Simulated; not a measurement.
# SrCrF6, PBE with spin-orbit coupling: a self-consistent calculation at fixed positions

Program: an electronic-structure code (development build), plane waves with its own PAW datasets. The cell is a known structure type with other elements put in, at an estimated volume. It was generated, and needn't be a real material.

## Input

Lengths are in Å, energies in eV and positions fractional. Keys for the starting density, mixing and convergence are left out.

```yaml
crystal:
  lattice:
    - [3.60497, 2.081333, 2.261306]
    - [-3.60497, 2.081333, 2.261306]
    - [0.0, -4.162666, 2.261306]
  atoms:
    - { symbol: Sr, position: [0.5, 0.5, 0.5] }
    - { symbol: Cr, position: [0.0, 0.0, 0.0], spin: 3, spin_axis: [0.0, -0.87871, 0.47735] }
    - { symbol: F, position: [0.276, 0.916, 0.276] }
    - { symbol: F, position: [0.276, 0.276, 0.916] }
    - { symbol: F, position: [0.916, 0.276, 0.276] }
    - { symbol: F, position: [0.724, 0.084, 0.724] }
    - { symbol: F, position: [0.084, 0.724, 0.724] }
    - { symbol: F, position: [0.724, 0.724, 0.084] }
kpoints:
  mp_grid: { grid: [4, 4, 4], shift: [0.5, 0.5, 0.5] }
magnetization:
  noncollinear: true
  spin_orbit: true
scf:
  occupations: { method: fermi_dirac, width: 0.0151 }
hamiltonian:
  pseudopotentials: { kind: paw_fr }
  xc: pbe
basis:
  ecutwfc: 420
```

## Result

- Free energy: -11780.5184 eV per cell, -1472.5648 eV per atom (its zero depends on the PAW datasets)
- Energy extrapolated to zero smearing: -11780.5174 eV per cell
- Valence electrons: 66
- k-points at the start of the run: 20
- Spin: spinor wavefunctions
- Total spin moment of the cell: about (0.0, 0.0, 2.0) μB

Electrons near each atom are the smooth valence density's integral over a sphere (radii in Å: Sr 1.40, Cr 1.40, F 0.96). The spheres may overlap, only waves up to 11 Å⁻¹ are summed, and the values aren't ionic charges. The spin moments are the program's own, under a smooth weight round each atom that overlaps its neighbours', so an atom can show some of a neighbour's spin and they needn't add up to the total.

| Atom | Electrons | Spin moment (x, y, z), μB |
|---|---|---|
| Sr 1 | 7.91 | 0.00, 0.00, 0.00 |
| Cr 2 | 15.17 | 0.00, 0.00, 1.78 |
| F 3 | 6.72 | 0.00, 0.00, 0.14 |
| F 4 | 6.72 | 0.00, 0.00, 0.14 |
| F 5 | 6.72 | 0.00, 0.00, 0.14 |
| F 6 | 6.72 | 0.00, 0.00, 0.14 |
| F 7 | 6.72 | 0.00, 0.00, 0.14 |
| F 8 | 6.72 | 0.00, 0.00, 0.14 |

Long-wave Fourier components of the smooth valence density, as its integral over the cell times exp(-iG·r), in electrons:

| h k l | d, Å | Re | Im |
|---|---|---|---|
| 0 0 1 | 4.594 | 11.4 | 0.00 |
| 0 1 0 | 4.594 | 11.4 | 0.00 |
| 1 0 0 | 4.594 | 11.4 | 0.00 |
| 0 1 -1 | 3.605 | 12.4 | 0.00 |
| 1 0 -1 | 3.605 | 12.4 | 0.00 |
| 1 -1 0 | 3.605 | 12.4 | 0.00 |
| 1 1 0 | 2.981 | 11.1 | 0.00 |
| 0 1 1 | 2.981 | 11.1 | 0.00 |
| 1 0 1 | 2.981 | 11.1 | 0.00 |
| 1 1 -1 | 2.836 | 15.8 | 0.00 |
| 1 -1 1 | 2.836 | 15.8 | 0.00 |
| 1 -1 -1 | 2.836 | 15.8 | 0.00 |
| 0 0 2 | 2.297 | -2.15 | 0.00 |
| 0 2 0 | 2.297 | -2.15 | 0.00 |

This state isn't known to be the ground state.
